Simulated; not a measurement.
# CaS, r2SCAN: a self-consistent calculation at fixed positions

Program: an electronic-structure code (development build), plane waves with its own PAW datasets. The cell is a known structure type with other elements put in, at an estimated volume. It was generated, and needn't be a real material.

## Input

Lengths are in Å, energies in eV and positions fractional. Keys for the starting density, mixing and convergence are left out.

```yaml
crystal:
  lattice:
    - [0.0, 2.95686, 2.95686]
    - [2.95686, 0.0, 2.95686]
    - [2.95686, 2.95686, 0.0]
  atoms:
    - { symbol: Ca, position: [0.0, 0.0, 0.0] }
    - { symbol: S, position: [0.5, 0.5, 0.5] }
kpoints:
  mp_grid: { grid: [5, 5, 5], shift: [0.0, 0.0, 0.0] }
magnetization:
  spin_polarized: false
scf:
  occupations: { method: fermi_dirac }
  lower_state_search: "off"
hamiltonian:
  pseudopotentials: { kind: paw }
  xc: r2scan
basis:
  ecutwfc: 500
```

## Result

- Free energy: -2732.3065 eV per cell, -1366.1532 eV per atom (its zero depends on the PAW datasets)
- Energy extrapolated to zero smearing: -2732.3065 eV per cell
- Valence electrons: 16
- k-points at the start of the run: 10
- Spin: not polarised

Electrons near each atom are the smooth valence density's integral over a sphere (radii in Å: Ca 1.40, S 1.32). The spheres may overlap, only waves up to 11 Å⁻¹ are summed, and the values aren't ionic charges.

| Atom | Electrons |
|---|---|
| Ca 1 | 8.33 |
| S 2 | 5.35 |

Long-wave Fourier components of the smooth valence density, as its integral over the cell times exp(-iG·r), in electrons:

| h k l | d, Å | Re | Im |
|---|---|---|---|
| 0 0 1 | 3.414 | 2.85 | 0.00 |
| 0 1 0 | 3.414 | 2.85 | 0.00 |
| 1 0 0 | 3.414 | 2.85 | 0.00 |
| 1 1 1 | 3.414 | 2.85 | 0.00 |
| 0 1 1 | 2.957 | 8.15 | 0.00 |
| 1 0 1 | 2.957 | 8.15 | 0.00 |
| 1 1 0 | 2.957 | 8.15 | 0.00 |
| 0 1 -1 | 2.091 | 4.74 | 0.00 |
| 1 0 -1 | 2.091 | 4.74 | 0.00 |
| 1 1 2 | 2.091 | 4.74 | 0.00 |
| 1 2 1 | 2.091 | 4.74 | 0.00 |
| 1 -1 0 | 2.091 | 4.74 | 0.00 |
| 2 1 1 | 2.091 | 4.74 | 0.00 |
| 1 1 -1 | 1.783 | 2.66 | 0.00 |

This state isn't known to be the ground state.
